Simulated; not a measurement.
# Ni4Si2O8, PBE +U: a self-consistent calculation at fixed positions

Program: an electronic-structure code (development build), plane waves with its own PAW datasets. The cell matches entry 9000729 of the Crystallography Open Database, at 1.042 times its volume per atom.

## Input

Lengths are in Å, energies in eV and positions fractional. Keys for the starting density, mixing and convergence are left out.

```yaml
crystal:
  lattice:
    - [0.0, 4.1029928, 4.1029928]
    - [4.1029928, 0.0, 4.1029928]
    - [4.1029928, 4.1029928, 0.0]
  atoms:
    - { symbol: Ni, position: [0.5, 0.5, 0.5], spin: 2.0 }
    - { symbol: Ni, position: [0.0, 0.5, 0.5], spin: 2.0 }
    - { symbol: Ni, position: [0.5, 0.5, 0.0], spin: 2.0 }
    - { symbol: Ni, position: [0.5, 0.0, 0.5], spin: 2.0 }
    - { symbol: Si, position: [0.125, 0.125, 0.125] }
    - { symbol: Si, position: [0.875, 0.875, 0.875] }
    - { symbol: O, position: [0.2435, 0.2435, 0.2435] }
    - { symbol: O, position: [0.2305, 0.7565, 0.7565] }
    - { symbol: O, position: [0.2435, 0.2435, 0.7695] }
    - { symbol: O, position: [0.7565, 0.2305, 0.7565] }
    - { symbol: O, position: [0.7695, 0.2435, 0.2435] }
    - { symbol: O, position: [0.7565, 0.7565, 0.7565] }
    - { symbol: O, position: [0.2435, 0.7695, 0.2435] }
    - { symbol: O, position: [0.7565, 0.7565, 0.2305] }
kpoints:
  mp_grid: { grid: [4, 4, 4], shift: [0.0, 0.0, 0.0] }
magnetization:
  spin_polarized: true
scf:
  occupations: { method: fermi_dirac }
  lower_state_search: "off"
hamiltonian:
  pseudopotentials: { kind: paw }
  xc: pbe
  hubbard:
    projectors: all-electron-ortho-atomic
    sites: [{ species: Ni, l: d, u: 3.79, j: 0.98 }]
basis:
  ecutwfc: 420
```

## Result

- Free energy: -29170.4888 eV per cell, -2083.6063 eV per atom (its zero depends on the PAW datasets)
- Energy extrapolated to zero smearing: -29170.4888 eV per cell
- Valence electrons: 128
- k-points at the start of the run: 8
- Spin: collinear
- Total spin moment of the cell: about 8.0 μB

Electrons near each atom are the smooth valence density's integral over a sphere (radii in Å: Ni 1.38, Si 1.40, O 0.95). The spheres may overlap, only waves up to 11 Å⁻¹ are summed, and the values aren't ionic charges. The spin moments are the program's own, from other spheres that don't overlap.

| Atom | Electrons | Spin moment, μB |
|---|---|---|
| Ni 1 | 17.48 | 1.67 |
| Ni 2 | 17.48 | 1.67 |
| Ni 3 | 17.48 | 1.67 |
| Ni 4 | 17.48 | 1.67 |
| Si 5 | 6.29 | 0.01 |
| Si 6 | 6.29 | 0.01 |
| O 7 | 5.79 | 0.12 |
| O 8 | 5.79 | 0.12 |
| O 9 | 5.79 | 0.12 |
| O 10 | 5.79 | 0.12 |
| O 11 | 5.79 | 0.12 |
| O 12 | 5.79 | 0.12 |
| O 13 | 5.79 | 0.12 |
| O 14 | 5.79 | 0.12 |

Long-wave Fourier components of the smooth valence density, as its integral over the cell times exp(-iG·r), in electrons:

| h k l | d, Å | Re | Im |
|---|---|---|---|
| 0 0 1 | 4.738 | -25.7 | 0.00 |
| 0 1 0 | 4.738 | -25.7 | 0.00 |
| 1 0 0 | 4.738 | -25.7 | 0.00 |
| 1 1 1 | 4.738 | 25.7 | 0.00 |
| 0 1 -1 | 2.901 | 1.75 | 0.00 |
| 1 0 -1 | 2.901 | 1.75 | 0.00 |
| 1 1 2 | 2.901 | -1.75 | 0.00 |
| 1 2 1 | 2.901 | -1.75 | 0.00 |
| 1 -1 0 | 2.901 | 1.75 | 0.00 |
| 2 1 1 | 2.901 | -1.75 | 0.00 |
| 0 1 2 | 2.474 | -25.6 | 0.00 |
| 0 2 1 | 2.474 | -25.6 | 0.00 |
| 1 0 2 | 2.474 | -25.6 | 0.00 |
| 1 1 -1 | 2.474 | 25.6 | 0.00 |

This state isn't known to be the ground state.
